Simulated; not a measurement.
# Y2As2O8, RPBE: a self-consistent calculation at fixed positions

Program: an electronic-structure code (development build), plane waves with its own PAW datasets. The cell matches entry 1010919 of the Crystallography Open Database, at 0.985 times its volume per atom.

## Input

Lengths are in Å, energies in eV and positions fractional. Keys for the starting density, mixing and convergence are left out.

```yaml
crystal:
  lattice:
    - [-3.42765933, 3.42765933, 3.11872226]
    - [3.42765933, -3.42765933, 3.11872226]
    - [3.42765933, 3.42765933, -3.11872226]
  atoms:
    - { symbol: "Y", position: [0.0, 0.0, 0.0] }
    - { symbol: "Y", position: [0.75, 0.25, 0.5] }
    - { symbol: As, position: [0.5, 0.5, 0.0] }
    - { symbol: As, position: [0.25, 0.75, 0.5] }
    - { symbol: O, position: [0.477, 0.301, 0.176] }
    - { symbol: O, position: [0.051, 0.375, 0.324] }
    - { symbol: O, position: [0.125, 0.301, 0.824] }
    - { symbol: O, position: [0.051, 0.727, 0.676] }
    - { symbol: O, position: [0.273, 0.949, 0.324] }
    - { symbol: O, position: [0.699, 0.523, 0.824] }
    - { symbol: O, position: [0.625, 0.949, 0.676] }
    - { symbol: O, position: [0.699, 0.875, 0.176] }
kpoints:
  mp_grid: { grid: [4, 4, 4], shift: [0.5, 0.5, 0.5] }
magnetization:
  spin_polarized: false
scf:
  occupations: { method: gaussian, width: 0.0712 }
  lower_state_search: "off"
hamiltonian:
  pseudopotentials: { kind: paw }
  xc: rpbe
basis:
  ecutwfc: 420
```

## Result

- Free energy: -21994.8291 eV per cell, -1832.9024 eV per atom (its zero depends on the PAW datasets)
- Energy extrapolated to zero smearing: -21994.8291 eV per cell
- Valence electrons: 100
- k-points at the start of the run: 11
- Spin: not polarised

Electrons near each atom are the smooth valence density's integral over a sphere (radii in Å: Y 1.40, As 1.40, O 0.95). The spheres may overlap, only waves up to 11 Å⁻¹ are summed, and the values aren't ionic charges.

| Atom | Electrons |
|---|---|
| Y 1 | 9.27 |
| Y 2 | 9.27 |
| As 3 | 16.27 |
| As 4 | 16.27 |
| O 5 | 5.83 |
| O 6 | 5.83 |
| O 7 | 5.83 |
| O 8 | 5.83 |
| O 9 | 5.83 |
| O 10 | 5.83 |
| O 11 | 5.83 |
| O 12 | 5.83 |

Long-wave Fourier components of the smooth valence density, as its integral over the cell times exp(-iG·r), in electrons:

| h k l | d, Å | Re | Im |
|---|---|---|---|
| 0 1 0 | 4.614 | -3.67 | 3.67 |
| 0 1 -1 | 4.614 | -3.67 | -3.67 |
| 1 0 0 | 4.614 | -3.67 | -3.67 |
| 1 0 -1 | 4.614 | -3.67 | 3.67 |
| 1 -1 1 | 3.428 | 41.0 | 0.00 |
| 1 -1 -1 | 3.428 | 41.0 | 0.00 |
| 0 1 1 | 2.751 | -12.5 | -12.5 |
| 0 1 -2 | 2.751 | -12.5 | 12.5 |
| 1 0 1 | 2.751 | -12.5 | 12.5 |
| 1 0 -2 | 2.751 | -12.5 | -12.5 |
| 1 -2 0 | 2.751 | -12.5 | 12.5 |
| 1 -2 1 | 2.751 | -12.5 | -12.5 |
| 2 -1 0 | 2.751 | -12.5 | 12.5 |
| 2 -1 -1 | 2.751 | -12.5 | -12.5 |

This state isn't known to be the ground state.
